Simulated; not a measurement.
# Nb8, r2SCAN: a self-consistent calculation at fixed positions

Program: an electronic-structure code (development build), plane waves with its own PAW datasets. The cell is strained, with displaced atoms. It was generated, and needn't be a real material.

## Input

Lengths are in Å, energies in eV and positions fractional. Keys for the starting density, mixing and convergence are left out.

```yaml
crystal:
  lattice:
    - [-1.720025, 1.705961, 5.015638]
    - [3.299725, -3.375223, 3.284751]
    - [5.00231, 1.670172, -1.712538]
  atoms:
    - { symbol: Nb, position: [0.003046, 0.967496, 0.018779] }
    - { symbol: Nb, position: [0.981462, 0.540901, 0.98041] }
    - { symbol: Nb, position: [0.501587, 0.527139, 0.517952] }
    - { symbol: Nb, position: [0.467976, 0.201674, 0.963668] }
    - { symbol: Nb, position: [0.505614, 0.024154, 0.472611] }
    - { symbol: Nb, position: [0.511485, 0.728896, 0.043562] }
    - { symbol: Nb, position: [0.044828, 0.754882, 0.509113] }
    - { symbol: Nb, position: [0.986226, 0.260606, 0.530077] }
kpoints:
  mp_grid: { grid: [4, 4, 4], shift: [0.5, 0.5, 0.5] }
magnetization:
  spin_polarized: false
scf:
  occupations: { method: fermi_dirac, width: 0.0874 }
  lower_state_search: "off"
hamiltonian:
  pseudopotentials: { kind: paw }
  xc: r2scan
basis:
  ecutwfc: 500
```

## Result

- Free energy: -36507.2760 eV per cell, -4563.4095 eV per atom (its zero depends on the PAW datasets)
- Energy extrapolated to zero smearing: -36507.1556 eV per cell
- Valence electrons: 104
- k-points at the start of the run: 32
- Spin: not polarised

Electrons near each atom are the smooth valence density's integral over a sphere (radii in Å: Nb 1.40). The spheres may overlap, only waves up to 11 Å⁻¹ are summed, and the values aren't ionic charges.

| Atom | Electrons |
|---|---|
| Nb 1 | 11.58 |
| Nb 2 | 11.45 |
| Nb 3 | 11.57 |
| Nb 4 | 11.52 |
| Nb 5 | 11.35 |
| Nb 6 | 11.47 |
| Nb 7 | 11.51 |
| Nb 8 | 11.41 |

Long-wave Fourier components of the smooth valence density, as its integral over the cell times exp(-iG·r), in electrons:

| h k l | d, Å | Re | Im |
|---|---|---|---|
| 0 1 0 | 5.465 | 1.54 | 5.47 |
| 1 0 -1 | 4.755 | 0.53 | -2.32 |
| 1 0 0 | 4.753 | -0.24 | -1.76 |
| 0 0 1 | 4.726 | -0.35 | 1.46 |
| 1 1 0 | 4.183 | -0.93 | 1.47 |
| 0 1 1 | 4.181 | 7.22 | 0.15 |
| 1 -1 -1 | 3.597 | 1.59 | -4.85 |
| 1 1 -1 | 3.578 | -3.89 | 2.50 |
| 1 -1 0 | 3.189 | -1.89 | -3.93 |
| 0 1 -1 | 3.174 | -2.46 | 6.23 |
| 1 1 1 | 2.821 | -6.58 | 1.12 |
| 2 0 -1 | 2.750 | 1.23 | 4.68 |
| 1 0 -2 | 2.735 | 0.50 | 1.90 |
| 1 0 1 | 2.733 | 0.99 | 2.83 |

This state isn't known to be the ground state.
